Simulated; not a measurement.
# I2Zn2O8H2, a composed functional: a self-consistent calculation at fixed positions

Program: an electronic-structure code (development build), plane waves with its own PAW datasets. The cell is a slab in vacuum. It was generated, and needn't be a real material.

## Input

Lengths are in Å, energies in eV and positions fractional. Keys for the starting density, mixing and convergence are left out.

```yaml
crystal:
  lattice:
    - [6.039258, 0.0, 0.0]
    - [0.003755, 6.741066, 0.0]
    - [0.0, 0.0, 15.712197]
  atoms:
    - { symbol: I, position: [0.514507, 0.647849, 0.135243] }
    - { symbol: I, position: [0.857607, 0.129449, 0.242558] }
    - { symbol: Zn, position: [0.04433, 0.884335, 0.048221] }
    - { symbol: Zn, position: [0.061939, 0.414745, 0.05501] }
    - { symbol: O, position: [0.236495, 0.638507, 0.126472] }
    - { symbol: O, position: [0.019573, 0.144787, 0.147265] }
    - { symbol: O, position: [0.536184, 0.455, 0.210113] }
    - { symbol: O, position: [0.711097, 0.924697, 0.01437] }
    - { symbol: O, position: [0.415445, 0.452067, 0.079165] }
    - { symbol: O, position: [0.871048, 0.945424, 0.164109] }
    - { symbol: O, position: [0.447024, 0.16041, 0.252662] }
    - { symbol: O, position: [0.824868, 0.633525, 0.031349] }
    - { symbol: H, position: [0.546326, 0.151623, 0.211013] }
    - { symbol: H, position: [0.683784, 0.638147, 0.01727] }
kpoints:
  mp_grid: { grid: [3, 3, 1], shift: [0.0, 0.5, 0.0] }
magnetization:
  spin_polarized: false
scf:
  occupations: { method: fermi_dirac }
  lower_state_search: "off"
hamiltonian:
  pseudopotentials: { kind: paw }
  xc: { exchange: r2scan, correlation: pbesol }
basis:
  ecutwfc: 500
```

## Result

- Free energy: -26295.8002 eV per cell, -1878.2714 eV per atom (its zero depends on the PAW datasets)
- Energy extrapolated to zero smearing: -26295.6845 eV per cell
- Valence electrons: 108
- k-points at the start of the run: 5
- Spin: not polarised

Electrons near each atom are the smooth valence density's integral over a sphere (radii in Å: I 1.40, Zn 1.40, O 0.95, H 0.66). The spheres may overlap, only waves up to 11 Å⁻¹ are summed, and the values aren't ionic charges.

| Atom | Electrons |
|---|---|
| I 1 | 16.97 |
| I 2 | 15.97 |
| Zn 3 | 10.95 |
| Zn 4 | 10.91 |
| O 5 | 5.96 |
| O 6 | 5.77 |
| O 7 | 5.76 |
| O 8 | 5.40 |
| O 9 | 5.94 |
| O 10 | 5.84 |
| O 11 | 5.76 |
| O 12 | 5.91 |
| H 13 | 1.35 |
| H 14 | 1.33 |

Long-wave Fourier components of the smooth valence density, as its integral over the cell times exp(-iG·r), in electrons:

| h k l | d, Å | Re | Im |
|---|---|---|---|
| 0 0 1 | 15.712 | 64.3 | -67.9 |
| 0 0 2 | 7.856 | -0.66 | -57.7 |
| 0 1 0 | 6.741 | -1.30 | 3.07 |
| 0 1 1 | 6.195 | -16.4 | 12.7 |
| 0 1 -1 | 6.195 | -2.00 | 18.1 |
| 1 0 0 | 6.039 | 8.64 | 11.6 |
| 1 0 1 | 5.637 | 18.8 | 2.73 |
| 1 0 -1 | 5.637 | 2.24 | 1.09 |
| 0 0 3 | 5.237 | -9.07 | -17.0 |
| 0 1 2 | 5.116 | -0.70 | 34.5 |
| 0 1 -2 | 5.116 | -24.4 | 11.0 |
| 1 0 2 | 4.788 | 10.7 | -9.66 |
| 1 0 -2 | 4.788 | 16.9 | -5.41 |
| 1 1 0 | 4.499 | 22.6 | 7.69 |

This state isn't known to be the ground state.
